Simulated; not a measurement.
# SbCdAgLi2SnAu, a composed functional: a self-consistent calculation at fixed positions

Program: an electronic-structure code (development build), plane waves with its own PAW datasets. The cell is a stack of two films. It was generated, and needn't be a real material.

## Input

Lengths are in Å, energies in eV and positions fractional. Keys for the starting density, mixing and convergence are left out.

```yaml
crystal:
  lattice:
    - [4.514079, -0.004337, 0.000255]
    - [2.260795, -3.88934, 0.004683]
    - [0.000449, -0.009264, 7.911236]
  atoms:
    - { symbol: Sb, position: [0.33997, 0.118895, 0.106619] }
    - { symbol: Cd, position: [0.962944, 0.802545, 0.334422] }
    - { symbol: Ag, position: [0.655675, 0.46512, 0.194136] }
    - { symbol: Li, position: [0.777248, 0.479137, 0.537914] }
    - { symbol: Li, position: [0.137652, 0.808812, 0.645317] }
    - { symbol: Sn, position: [0.789362, 0.463754, 0.871856] }
    - { symbol: Au, position: [0.456771, 0.156905, 0.772401] }
kpoints:
  mp_grid: { grid: [5, 5, 3], shift: [0.0, 0.5, 0.0] }
magnetization:
  spin_polarized: false
scf:
  occupations: { method: fermi_dirac }
  lower_state_search: "off"
hamiltonian:
  pseudopotentials: { kind: paw }
  xc: { exchange: r2scan, correlation: pbesol }
basis:
  ecutwfc: 500
```

## Result

- Free energy: -42033.6988 eV per cell, -6004.8141 eV per atom (its zero depends on the PAW datasets)
- Energy extrapolated to zero smearing: -42033.6616 eV per cell
- Valence electrons: 93
- k-points at the start of the run: 38
- Spin: not polarised

Electrons near each atom are the smooth valence density's integral over a sphere (radii in Å: Sb 1.40, Cd 1.40, Ag 1.40, Li 1.40, Sn 1.40, Au 1.40). The spheres may overlap, only waves up to 11 Å⁻¹ are summed, and the values aren't ionic charges.

| Atom | Electrons |
|---|---|
| Sb 1 | 13.27 |
| Cd 2 | 18.82 |
| Ag 3 | 18.39 |
| Li 4 | 2.71 |
| Li 5 | 2.77 |
| Sn 6 | 12.43 |
| Au 7 | 18.02 |

Long-wave Fourier components of the smooth valence density, as its integral over the cell times exp(-iG·r), in electrons:

| h k l | d, Å | Re | Im |
|---|---|---|---|
| 0 0 1 | 7.911 | 14.3 | -11.9 |
| 0 0 2 | 3.956 | -29.3 | 4.49 |
| 1 1 0 | 3.907 | -7.13 | 0.69 |
| 1 0 0 | 3.901 | -8.29 | 13.0 |
| 0 1 0 | 3.887 | -4.63 | -8.08 |
| 1 1 1 | 3.505 | -7.29 | -29.7 |
| 1 1 -1 | 3.501 | -7.33 | -3.12 |
| 1 0 -1 | 3.500 | -21.9 | 12.0 |
| 1 0 1 | 3.497 | -9.13 | -11.3 |
| 0 1 1 | 3.492 | 10.9 | -12.3 |
| 0 1 -1 | 3.486 | -21.0 | -22.2 |
| 1 1 2 | 2.781 | -14.7 | -9.29 |
| 1 0 -2 | 2.779 | 18.0 | -23.3 |
| 1 1 -2 | 2.778 | 11.5 | -7.88 |

This state isn't known to be the ground state.
